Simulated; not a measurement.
# Tl2Ga2Se4, BLYP: a self-consistent calculation at fixed positions

Program: an electronic-structure code (development build), plane waves with its own PAW datasets. The cell is strained, with displaced atoms. It was generated, and needn't be a real material.

## Input

Lengths are in Å, energies in eV and positions fractional. Keys for the starting density, mixing and convergence are left out.

```yaml
crystal:
  lattice:
    - [0.02323, -0.007419, 6.320417]
    - [3.9932, -3.984241, 3.17944]
    - [3.995812, 4.010083, -3.150288]
  atoms:
    - { symbol: Tl, position: [0.234482, 0.018554, 0.998088] }
    - { symbol: Tl, position: [0.764968, 0.949242, 0.011324] }
    - { symbol: Ga, position: [0.720942, 0.497689, 0.471874] }
    - { symbol: Ga, position: [0.2388, 0.492136, 0.500235] }
    - { symbol: Se, position: [0.715807, 0.473025, 0.819851] }
    - { symbol: Se, position: [0.200651, 0.196186, 0.535268] }
    - { symbol: Se, position: [0.355128, 0.494556, 0.186254] }
    - { symbol: Se, position: [0.798796, 0.799081, 0.503889] }
kpoints:
  mp_grid: { grid: [4, 3, 3], shift: [0.5, 0.0, 0.0] }
magnetization:
  spin_polarized: false
scf:
  occupations: { method: fermi_dirac, width: 0.0639 }
  lower_state_search: "off"
hamiltonian:
  pseudopotentials: { kind: paw }
  xc: blyp
basis:
  ecutwfc: 420
```

## Result

- Free energy: -52452.6639 eV per cell, -6556.5830 eV per atom (its zero depends on the PAW datasets)
- Energy extrapolated to zero smearing: -52452.6639 eV per cell
- Valence electrons: 116
- k-points at the start of the run: 18
- Spin: not polarised

Electrons near each atom are the smooth valence density's integral over a sphere (radii in Å: Tl 1.40, Ga 1.40, Se 1.40). The spheres may overlap, only waves up to 11 Å⁻¹ are summed, and the values aren't ionic charges.

| Atom | Electrons |
|---|---|
| Tl 1 | 11.19 |
| Tl 2 | 11.21 |
| Ga 3 | 12.71 |
| Ga 4 | 12.34 |
| Se 5 | 15.12 |
| Se 6 | 15.27 |
| Se 7 | 15.25 |
| Se 8 | 15.24 |

Long-wave Fourier components of the smooth valence density, as its integral over the cell times exp(-iG·r), in electrons:

| h k l | d, Å | Re | Im |
|---|---|---|---|
| 0 0 1 | 5.667 | -18.1 | 0.66 |
| 0 1 0 | 5.630 | -21.5 | -1.40 |
| 1 1 0 | 4.974 | -10.6 | -2.11 |
| 1 1 -1 | 4.962 | 1.74 | 4.18 |
| 1 0 0 | 4.950 | -2.36 | 2.47 |
| 1 0 -1 | 4.939 | 7.15 | -4.99 |
| 0 1 1 | 3.994 | 23.4 | 3.51 |
| 0 1 -1 | 3.993 | 15.2 | -1.68 |
| 2 1 -1 | 3.160 | 7.83 | -9.92 |
| 1 1 1 | 3.124 | 38.0 | -5.83 |
| 1 0 1 | 3.117 | -21.9 | 6.47 |
| 1 1 -2 | 3.114 | -41.8 | -2.59 |
| 1 2 0 | 3.114 | -35.4 | -1.35 |
| 1 2 -1 | 3.111 | 25.0 | 1.58 |

This state isn't known to be the ground state.
